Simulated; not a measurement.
# CrF6K2Na, PBE: a self-consistent calculation at fixed positions

Program: an electronic-structure code (development build), plane waves with its own PAW datasets. The cell is a slab in vacuum. It was generated, and needn't be a real material.

## Input

Lengths are in Å, energies in eV and positions fractional. Keys for the starting density, mixing and convergence are left out.

```yaml
crystal:
  lattice:
    - [5.877191, 0.0, 0.0]
    - [2.919334, 4.970809, 0.0]
    - [0.0, 0.0, 20.353975]
  atoms:
    - { symbol: Cr, position: [0.115188, 0.128838, 0.085033], spin: 3.0 }
    - { symbol: F, position: [0.963844, 0.427202, 0.140759] }
    - { symbol: F, position: [0.433541, 0.98178, 0.143452] }
    - { symbol: F, position: [0.283104, 0.821504, 0.033564] }
    - { symbol: F, position: [0.821169, 0.270223, 0.036846] }
    - { symbol: F, position: [0.271723, 0.279914, 0.031999] }
    - { symbol: F, position: [0.959979, 0.994106, 0.145428] }
    - { symbol: K, position: [0.455464, 0.469751, 0.1467] }
    - { symbol: K, position: [0.775212, 0.793432, 0.028043] }
    - { symbol: Na, position: [0.782266, 0.796191, 0.203079] }
kpoints:
  mp_grid: { grid: [4, 4, 1], shift: [0.5, 0.5, 0.0] }
magnetization:
  spin_polarized: true
scf:
  occupations: { method: fermi_dirac }
hamiltonian:
  pseudopotentials: { kind: paw }
  xc: pbe
basis:
  ecutwfc: 420
```

## Result

- Free energy: -12799.2343 eV per cell, -1279.9234 eV per atom (its zero depends on the PAW datasets)
- Energy extrapolated to zero smearing: -12799.1925 eV per cell
- Valence electrons: 83
- k-points at the start of the run: 8
- Spin: collinear
- Total spin moment of the cell: about 2.9 μB

Electrons near each atom are the smooth valence density's integral over a sphere (radii in Å: Cr 1.40, F 0.96, K 1.40, Na 1.40). The spheres may overlap, only waves up to 11 Å⁻¹ are summed, and the values aren't ionic charges. The spin moments are the program's own, from other spheres that don't overlap.

| Atom | Electrons | Spin moment, μB |
|---|---|---|
| Cr 1 | 14.74 | 2.12 |
| F 2 | 6.75 | 0.02 |
| F 3 | 6.72 | 0.01 |
| F 4 | 6.71 | 0.03 |
| F 5 | 6.74 | 0.04 |
| F 6 | 6.70 | 0.02 |
| F 7 | 6.73 | 0.01 |
| K 8 | 7.81 | 0.00 |
| K 9 | 7.80 | 0.00 |
| Na 10 | 8.36 | 0.00 |

Long-wave Fourier components of the smooth valence density, as its integral over the cell times exp(-iG·r), in electrons:

| h k l | d, Å | Re | Im |
|---|---|---|---|
| 0 0 1 | 20.354 | 62.2 | -44.9 |
| 0 0 2 | 10.177 | 19.3 | -56.3 |
| 0 0 3 | 6.785 | -9.41 | -35.2 |
| 0 0 4 | 5.088 | -8.84 | -9.59 |
| 1 0 0 | 5.068 | 12.0 | -1.86 |
| 1 1 0 | 5.051 | -6.42 | -13.0 |
| 0 1 0 | 4.971 | 13.2 | -4.65 |
| 1 0 1 | 4.918 | 11.7 | -11.7 |
| 1 0 -1 | 4.918 | 7.60 | 0.79 |
| 1 1 1 | 4.902 | -7.57 | -8.20 |
| 1 1 -1 | 4.902 | 2.42 | -17.7 |
| 0 1 1 | 4.829 | 10.2 | -14.4 |
| 0 1 -1 | 4.829 | 10.3 | -0.32 |
| 1 0 2 | 4.537 | 0.55 | -18.8 |

This state isn't known to be the ground state.
